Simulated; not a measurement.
# Re2Cs2Fe2Se6, r2SCAN +U: a self-consistent calculation at fixed positions

Program: an electronic-structure code (development build), plane waves with its own PAW datasets. The cell is a known structure type with other elements put in, at an estimated volume. It was generated, and needn't be a real material.

## Input

Lengths are in Å, energies in eV and positions fractional. Keys for the starting density, mixing and convergence are left out.

```yaml
crystal:
  lattice:
    - [4.06719, 0.0, 0.0]
    - [2.033595, -7.525309, 0.0]
    - [0.0, 0.0, -10.604125]
  atoms:
    - { symbol: Re, position: [0.0, 0.0, 0.0] }
    - { symbol: Re, position: [0.0, 0.0, 0.5] }
    - { symbol: Cs, position: [0.74231, 0.51538, 0.75] }
    - { symbol: Cs, position: [0.25769, 0.48462, 0.25] }
    - { symbol: Fe, position: [0.45829, 0.08342, 0.75] }
    - { symbol: Fe, position: [0.54171, 0.91658, 0.25] }
    - { symbol: Se, position: [0.37863, 0.24274, 0.95287] }
    - { symbol: Se, position: [0.62137, 0.75726, 0.45287] }
    - { symbol: Se, position: [0.62137, 0.75726, 0.04713] }
    - { symbol: Se, position: [0.37863, 0.24274, 0.54713] }
    - { symbol: Se, position: [0.0596, 0.8808, 0.75] }
    - { symbol: Se, position: [0.9404, 0.1192, 0.25] }
kpoints:
  mp_grid: { grid: [5, 3, 2], shift: [0.5, 0.0, 0.5] }
magnetization:
  spin_polarized: false
scf:
  occupations: { method: fermi_dirac }
  lower_state_search: "off"
hamiltonian:
  pseudopotentials: { kind: paw }
  xc: r2scan
  hubbard:
    projectors: all-electron-ortho-atomic
    sites: [{ species: Re, l: d, u_eff: 3.87 }]
basis:
  ecutwfc: 500
```

## Result

- Free energy: -74965.6962 eV per cell, -6247.1414 eV per atom (its zero depends on the PAW datasets)
- Energy extrapolated to zero smearing: -74965.4736 eV per cell
- Valence electrons: 176
- k-points at the start of the run: 8
- Spin: not polarised

Electrons near each atom are the smooth valence density's integral over a sphere (radii in Å: Re 1.40, Cs 1.40, Fe 1.40, Se 1.40). The spheres may overlap, only waves up to 11 Å⁻¹ are summed, and the values aren't ionic charges.

| Atom | Electrons |
|---|---|
| Re 1 | 13.12 |
| Re 2 | 13.12 |
| Cs 3 | 6.72 |
| Cs 4 | 6.72 |
| Fe 5 | 15.37 |
| Fe 6 | 15.37 |
| Se 7 | 15.01 |
| Se 8 | 15.01 |
| Se 9 | 15.01 |
| Se 10 | 15.01 |
| Se 11 | 15.01 |
| Se 12 | 15.01 |

Eigenvalues of the Hubbard occupation matrices (for one spin):

- Re 1 5d: 0.28 0.36 0.38 0.92 0.98
- Re 2 5d: 0.28 0.36 0.38 0.92 0.98

Long-wave Fourier components of the smooth valence density, as its integral over the cell times exp(-iG·r), in electrons:

| h k l | d, Å | Re | Im |
|---|---|---|---|
| 0 1 0 | 7.525 | 62.9 | 0.00 |
| 0 1 1 | 6.137 | 10.6 | 0.00 |
| 0 1 -1 | 6.137 | -10.6 | 0.00 |
| 0 0 2 | 5.302 | 2.51 | 0.00 |
| 0 1 2 | 4.334 | -8.29 | 0.00 |
| 0 1 -2 | 4.334 | -8.29 | 0.00 |
| 1 0 0 | 3.926 | -17.8 | 0.00 |
| 1 1 0 | 3.926 | -17.8 | 0.00 |
| 0 2 0 | 3.763 | -6.68 | 0.00 |
| 1 0 1 | 3.682 | 17.0 | 0.00 |
| 1 0 -1 | 3.682 | -17.0 | 0.00 |
| 1 1 1 | 3.682 | -17.0 | 0.00 |
| 1 1 -1 | 3.682 | 17.0 | 0.00 |
| 0 2 1 | 3.546 | 0.38 | 0.00 |

A later search on this cell and these settings reached a state 2.6 meV per atom lower, so the state above isn't the ground state.
